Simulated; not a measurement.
# Fe4Cl4O4, r2SCAN +U: a self-consistent calculation at fixed positions

Program: an electronic-structure code (development build), plane waves with its own PAW datasets. The cell matches entry 1010645 of the Crystallography Open Database, at 0.966 times its volume per atom.

## Input

Lengths are in Å, energies in eV and positions fractional. Keys for the starting density, mixing and convergence are left out.

```yaml
crystal:
  lattice:
    - [3.70703413, 0.0, 0.0]
    - [0.0, 15.12469926, 0.0]
    - [0.0, 0.0, 3.26219004]
  atoms:
    - { symbol: Fe, position: [0.0, 0.0485, 0.5], spin: 4.0 }
    - { symbol: Fe, position: [0.0, 0.5485, 0.5], spin: 4.0 }
    - { symbol: Fe, position: [0.5, 0.4515, 0.0], spin: 4.0 }
    - { symbol: Fe, position: [0.5, 0.9515, 0.0], spin: 4.0 }
    - { symbol: Cl, position: [0.0, 0.1525, 0.0] }
    - { symbol: Cl, position: [0.0, 0.6525, 0.0] }
    - { symbol: Cl, position: [0.5, 0.3475, 0.5] }
    - { symbol: Cl, position: [0.5, 0.8475, 0.5] }
    - { symbol: O, position: [0.0, 0.4585, 0.0] }
    - { symbol: O, position: [0.0, 0.9585, 0.0] }
    - { symbol: O, position: [0.5, 0.0415, 0.5] }
    - { symbol: O, position: [0.5, 0.5415, 0.5] }
kpoints:
  mp_grid: { grid: [5, 2, 6], shift: [0.0, 0.0, 0.0] }
magnetization:
  spin_polarized: true
scf:
  occupations: { method: fermi_dirac }
  lower_state_search: "off"
hamiltonian:
  pseudopotentials: { kind: paw }
  xc: r2scan
  hubbard:
    projectors: all-electron-ortho-atomic
    sites: [{ species: Fe, l: d, u_eff: 3.29 }]
basis:
  ecutwfc: 500
```

## Result

- Free energy: -24550.7294 eV per cell, -2045.8941 eV per atom (its zero depends on the PAW datasets)
- Energy extrapolated to zero smearing: -24550.7285 eV per cell
- Valence electrons: 116
- k-points at the start of the run: 24
- Spin: collinear
- Total spin moment of the cell: about 20.0 μB

Electrons near each atom are the smooth valence density's integral over a sphere (radii in Å: Fe 1.40, Cl 1.28, O 0.95). The spheres may overlap, only waves up to 11 Å⁻¹ are summed, and the values aren't ionic charges. The spin moments are the program's own, from other spheres that don't overlap.

| Atom | Electrons | Spin moment, μB |
|---|---|---|
| Fe 1 | 16.14 | 3.83 |
| Fe 2 | 16.14 | 3.83 |
| Fe 3 | 16.14 | 3.83 |
| Fe 4 | 16.14 | 3.83 |
| Cl 5 | 6.35 | 0.22 |
| Cl 6 | 6.35 | 0.22 |
| Cl 7 | 6.35 | 0.22 |
| Cl 8 | 6.35 | 0.22 |
| O 9 | 5.86 | 0.41 |
| O 10 | 5.86 | 0.41 |
| O 11 | 5.86 | 0.41 |
| O 12 | 5.86 | 0.41 |

Long-wave Fourier components of the smooth valence density, as its integral over the cell times exp(-iG·r), in electrons:

| h k l | d, Å | Re | Im |
|---|---|---|---|
| 0 2 0 | 7.562 | 60.0 | 0.00 |
| 0 4 0 | 3.781 | 13.1 | 0.00 |
| 1 2 0 | 3.329 | 0.00 | -32.3 |
| 1 -2 0 | 3.329 | 0.00 | 32.3 |
| 0 2 1 | 2.995 | 0.00 | 21.1 |
| 0 2 -1 | 2.995 | 0.00 | 21.1 |
| 1 4 0 | 2.647 | 0.00 | -17.6 |
| 1 -4 0 | 2.647 | 0.00 | 17.6 |
| 0 6 0 | 2.521 | -1.30 | 0.00 |
| 0 4 1 | 2.470 | 0.00 | 56.9 |
| 0 4 -1 | 2.470 | 0.00 | 56.9 |
| 1 0 1 | 2.449 | -13.9 | 0.00 |
| 1 0 -1 | 2.449 | -13.9 | 0.00 |
| 1 2 1 | 2.330 | -21.1 | 0.00 |

This state isn't known to be the ground state.
